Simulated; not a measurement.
# Zn2, PBE: a self-consistent calculation at fixed positions

Program: an electronic-structure code (development build), plane waves with its own PAW datasets. The cell is a known structure type with other elements put in, then strained and with its atoms displaced. It was generated, and needn't be a real material.

## Input

Lengths are in Å, energies in eV and positions fractional. Keys for the starting density, mixing and convergence are left out.

```yaml
crystal:
  lattice:
    - [1.53969, 2.701348, 0.059489]
    - [-1.591684, 2.731366, 0.039693]
    - [0.032142, 0.092977, 5.130323]
  atoms:
    - { symbol: Zn, position: [0.32716, 0.336124, 0.256979] }
    - { symbol: Zn, position: [0.702084, 0.63135, 0.750313] }
kpoints:
  mp_grid: { grid: [7, 7, 4], shift: [0.0, 0.5, 0.0] }
magnetization:
  spin_polarized: false
scf:
  occupations: { method: fermi_dirac }
  lower_state_search: "off"
hamiltonian:
  pseudopotentials: { kind: paw }
  xc: pbe
basis:
  ecutwfc: 420
```

## Result

- Free energy: -6637.4374 eV per cell, -3318.7187 eV per atom (its zero depends on the PAW datasets)
- Energy extrapolated to zero smearing: -6637.4237 eV per cell
- Valence electrons: 24
- k-points at the start of the run: 99
- Spin: not polarised

Electrons near each atom are the smooth valence density's integral over a sphere (radii in Å: Zn 1.40). The spheres may overlap, only waves up to 11 Å⁻¹ are summed, and the values aren't ionic charges.

| Atom | Electrons |
|---|---|
| Zn 1 | 10.95 |
| Zn 2 | 10.95 |

Long-wave Fourier components of the smooth valence density, as its integral over the cell times exp(-iG·r), in electrons:

| h k l | d, Å | Re | Im |
|---|---|---|---|
| 0 0 1 | 5.127 | -0.44 | 0.01 |
| 0 1 0 | 2.735 | -9.50 | -0.97 |
| 1 1 0 | 2.715 | -8.07 | -0.08 |
| 1 0 0 | 2.689 | -6.00 | 0.55 |
| 0 0 2 | 2.564 | -15.3 | 0.70 |
| 1 1 1 | 2.436 | 12.9 | -0.16 |
| 0 1 1 | 2.420 | -11.5 | -0.92 |
| 1 0 1 | 2.411 | -13.3 | 1.54 |
| 0 1 -1 | 2.406 | 11.8 | 1.49 |
| 1 1 -1 | 2.364 | -12.3 | -0.41 |
| 1 0 -1 | 2.353 | 13.4 | -0.93 |
| 1 1 2 | 1.899 | 5.81 | -0.21 |
| 1 0 2 | 1.883 | 5.10 | -0.71 |
| 0 1 2 | 1.877 | 7.69 | 0.43 |

This state isn't known to be the ground state.
